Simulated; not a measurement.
# Dy4Ge4Al2, r2SCAN: a self-consistent calculation at fixed positions

Program: an electronic-structure code (development build), plane waves with its own PAW datasets. The cell is strained, with displaced atoms. It was generated, and needn't be a real material.

## Input

Lengths are in Å, energies in eV and positions fractional. Keys for the starting density, mixing and convergence are left out.

```yaml
crystal:
  lattice:
    - [7.141489, 0.000593, 0.001464]
    - [0.000593, 7.148225, 0.00119]
    - [0.000895, 0.000728, 4.3693]
  atoms:
    - { symbol: Dy, position: [0.179733, 0.685789, 0.44809], spin: 5.0 }
    - { symbol: Dy, position: [0.304747, 0.16796, 0.492901], spin: -5.0 }
    - { symbol: Dy, position: [0.840755, 0.319962, 0.542355], spin: 5.0 }
    - { symbol: Dy, position: [0.65376, 0.82438, 0.549492], spin: -5.0 }
    - { symbol: Ge, position: [0.648219, 0.119864, 0.04919] }
    - { symbol: Ge, position: [0.862303, 0.59297, 0.981244] }
    - { symbol: Ge, position: [0.367335, 0.903741, 0.975425] }
    - { symbol: Ge, position: [0.118238, 0.352391, 0.021789] }
    - { symbol: Al, position: [0.970759, 0.038935, 0.986052] }
    - { symbol: Al, position: [0.500549, 0.509046, 0.014795] }
kpoints:
  mp_grid: { grid: [3, 3, 4], shift: [0.0, 0.0, 0.5] }
magnetization:
  spin_polarized: true
scf:
  occupations: { method: gaussian, width: 0.2354 }
hamiltonian:
  pseudopotentials: { kind: paw }
  xc: r2scan
basis:
  ecutwfc: 500
```

## Result

- Free energy: -60771.4579 eV per cell, -6077.1458 eV per atom (its zero depends on the PAW datasets)
- Energy extrapolated to zero smearing: -60771.2483 eV per cell
- Valence electrons: 142
- k-points at the start of the run: 18
- Spin: collinear
- Total spin moment of the cell: about 0.0 μB

Electrons near each atom are the smooth valence density's integral over a sphere (radii in Å: Dy 1.40, Ge 1.40, Al 1.40). The spheres may overlap, only waves up to 11 Å⁻¹ are summed, and the values aren't ionic charges. The spin moments are the program's own, from other spheres that don't overlap.

| Atom | Electrons | Spin moment, μB |
|---|---|---|
| Dy 1 | 17.80 | 4.62 |
| Dy 2 | 17.85 | -4.66 |
| Dy 3 | 17.91 | 4.70 |
| Dy 4 | 17.81 | -4.73 |
| Ge 5 | 13.22 | 0.01 |
| Ge 6 | 13.15 | -0.01 |
| Ge 7 | 13.19 | 0.01 |
| Ge 8 | 13.26 | 0.00 |
| Al 9 | 2.11 | 0.00 |
| Al 10 | 1.83 | 0.00 |

Long-wave Fourier components of the smooth valence density, as the integral over the cell of the density times exp(-iG·r), in electrons:

| h k l | d, Å | Re | Im |
|---|---|---|---|
| 0 1 0 | 7.148 | 3.75 | -4.52 |
| 1 0 0 | 7.141 | 2.59 | -0.91 |
| 1 1 0 | 5.053 | -33.1 | -12.5 |
| 1 -1 0 | 5.052 | -34.8 | 3.75 |
| 0 0 1 | 4.369 | -12.1 | 1.22 |
| 0 1 1 | 3.729 | -2.96 | -2.64 |
| 1 0 1 | 3.728 | -8.95 | 2.99 |
| 0 1 -1 | 3.728 | 0.79 | -4.33 |
| 1 0 -1 | 3.726 | 10.6 | 5.86 |
| 0 2 0 | 3.574 | -27.0 | -0.89 |
| 2 0 0 | 3.571 | -33.8 | -1.57 |
| 1 1 1 | 3.306 | 3.39 | -4.41 |
| 1 -1 1 | 3.305 | -8.89 | 1.11 |
| 1 -1 -1 | 3.305 | -6.50 | -6.11 |

This state isn't known to be the ground state. An open f shell has many self-consistent states, and a run often ends in a higher one.
